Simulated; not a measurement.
# BaNd2NiO5, PBE: a self-consistent calculation at fixed positions

Program: an electronic-structure code (development build), plane waves with its own PAW datasets. The cell matches entry 2002116 of the Crystallography Open Database, at 1.004 times its volume per atom.

## Input

Lengths are in Å, energies in eV and positions fractional. Keys for the starting density, mixing and convergence are left out.

```yaml
crystal:
  lattice:
    - [0.0, 5.940539, 0.0]
    - [3.834512, 0.0, 0.0]
    - [1.917256, 2.97027, -5.832885]
  atoms:
    - { symbol: Ba, position: [0.0, 0.0, 0.0] }
    - { symbol: Nd, position: [0.7023, 0.2023, 0.5954] }
    - { symbol: Nd, position: [0.2977, 0.7977, 0.4046] }
    - { symbol: Ni, position: [0.5, 0.5, 0.0] }
    - { symbol: O, position: [0.112, 0.356, 0.288] }
    - { symbol: O, position: [0.6, 0.356, 0.288] }
    - { symbol: O, position: [0.888, 0.644, 0.712] }
    - { symbol: O, position: [0.4, 0.644, 0.712] }
    - { symbol: O, position: [0.5, 0.0, 0.0] }
kpoints:
  mp_grid: { grid: [4, 5, 3], shift: [0.0, 0.0, 0.5] }
magnetization:
  spin_polarized: false
scf:
  occupations: { method: fermi_dirac }
  lower_state_search: "off"
hamiltonian:
  pseudopotentials: { kind: paw }
  xc: pbe
basis:
  ecutwfc: 420
```

## Result

- Free energy: -29295.9649 eV per cell, -3255.1072 eV per atom (its zero depends on the PAW datasets)
- Energy extrapolated to zero smearing: -29295.3966 eV per cell
- Valence electrons: 86
- k-points at the start of the run: 31
- Spin: not polarised

Electrons near each atom are the smooth valence density's integral over a sphere (radii in Å: Ba 1.40, Nd 1.40, Ni 1.38, O 0.95). The spheres may overlap, only waves up to 11 Å⁻¹ are summed, and the values aren't ionic charges.

| Atom | Electrons |
|---|---|
| Ba 1 | 7.35 |
| Nd 2 | 11.62 |
| Nd 3 | 11.62 |
| Ni 4 | 17.92 |
| O 5 | 5.61 |
| O 6 | 5.61 |
| O 7 | 5.61 |
| O 8 | 5.61 |
| O 9 | 5.72 |

Long-wave Fourier components of the smooth valence density, as its integral over the cell times exp(-iG·r), in electrons:

| h k l | d, Å | Re | Im |
|---|---|---|---|
| 0 0 1 | 5.833 | 5.75 | 0.00 |
| 1 0 0 | 5.294 | -21.8 | 0.00 |
| 1 0 1 | 5.294 | -21.8 | 0.00 |
| 0 1 0 | 3.643 | -12.7 | 0.00 |
| 0 1 1 | 3.643 | -12.7 | 0.00 |
| 1 0 2 | 3.253 | -2.82 | 0.00 |
| 1 0 -1 | 3.253 | -2.82 | 0.00 |
| 1 1 1 | 3.222 | -0.55 | 0.00 |
| 1 -1 0 | 3.222 | -0.55 | 0.00 |
| 2 0 1 | 2.970 | 16.3 | 0.00 |
| 0 0 2 | 2.916 | 9.91 | 0.00 |
| 1 1 0 | 2.820 | 21.8 | 0.00 |
| 1 1 2 | 2.820 | 21.8 | 0.00 |
| 1 -1 1 | 2.820 | 21.8 | 0.00 |

This state isn't known to be the ground state.
